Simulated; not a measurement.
# NaNbO3, r2SCAN with spin-orbit coupling: a self-consistent calculation at fixed positions

Program: an electronic-structure code (development build), plane waves with its own PAW datasets. The cell is strained, with displaced atoms. It was generated, and needn't be a real material.

## Input

Lengths are in Å, energies in eV and positions fractional. Keys for the starting density, mixing and convergence are left out.

```yaml
crystal:
  lattice:
    - [3.909228, 0.023559, -0.022517]
    - [0.023559, 3.903172, 0.008068]
    - [-0.022517, 0.008068, 3.918407]
  atoms:
    - { symbol: Na, position: [0.009168, 0.996417, 0.003426] }
    - { symbol: Nb, position: [0.503799, 0.504095, 0.50048], spin: 1, spin_axis: [-0.00575, 0.00206, 0.99998] }
    - { symbol: O, position: [0.487879, 0.498535, 0.01559] }
    - { symbol: O, position: [0.990764, 0.497679, 0.499913] }
    - { symbol: O, position: [0.497265, 0.987022, 0.484487] }
kpoints:
  mp_grid: { grid: [5, 5, 5], shift: [0.0, 0.5, 0.5] }
magnetization:
  noncollinear: true
  spin_orbit: true
scf:
  occupations: { method: gaussian, width: 0.0236 }
hamiltonian:
  pseudopotentials: { kind: paw_fr }
  xc: r2scan
basis:
  ecutwfc: 500
```

## Result

- Free energy: -7758.1019 eV per cell, -1551.6204 eV per atom (its zero depends on the PAW datasets)
- Energy extrapolated to zero smearing: -7758.1019 eV per cell
- Valence electrons: 40
- k-points at the start of the run: 125
- Spin: spinor wavefunctions, with every site's spin moment under 0.01 μB

Electrons near each atom are the smooth valence density's integral over a sphere (radii in Å: Na 1.40, Nb 1.40, O 0.95). The spheres may overlap, only waves up to 11 Å⁻¹ are summed, and the values aren't ionic charges.

| Atom | Electrons |
|---|---|
| Na 1 | 8.22 |
| Nb 2 | 12.28 |
| O 3 | 5.83 |
| O 4 | 5.83 |
| O 5 | 5.84 |

Long-wave Fourier components of the smooth valence density, as the integral over the cell of the density times exp(-iG·r), in electrons:

| h k l | d, Å | Re | Im |
|---|---|---|---|
| 0 0 1 | 3.918 | -6.20 | -1.17 |
| 1 0 0 | 3.909 | -6.19 | -0.40 |
| 0 1 0 | 3.903 | -6.20 | 0.69 |
| 1 0 -1 | 2.783 | 8.21 | -1.73 |
| 1 1 0 | 2.779 | 8.15 | -0.93 |
| 0 1 1 | 2.771 | 8.21 | -0.50 |
| 0 1 -1 | 2.759 | 8.12 | -0.21 |
| 1 0 1 | 2.751 | 8.04 | -0.34 |
| 1 -1 0 | 2.745 | 8.06 | -0.13 |
| 1 1 -1 | 2.272 | 11.9 | 1.09 |
| 1 1 1 | 2.261 | 11.8 | 0.83 |
| 1 -1 -1 | 2.260 | 11.8 | -0.19 |
| 1 -1 1 | 2.237 | 11.8 | -0.44 |
| 0 0 2 | 1.959 | 17.7 | -0.27 |

This state isn't known to be the ground state.
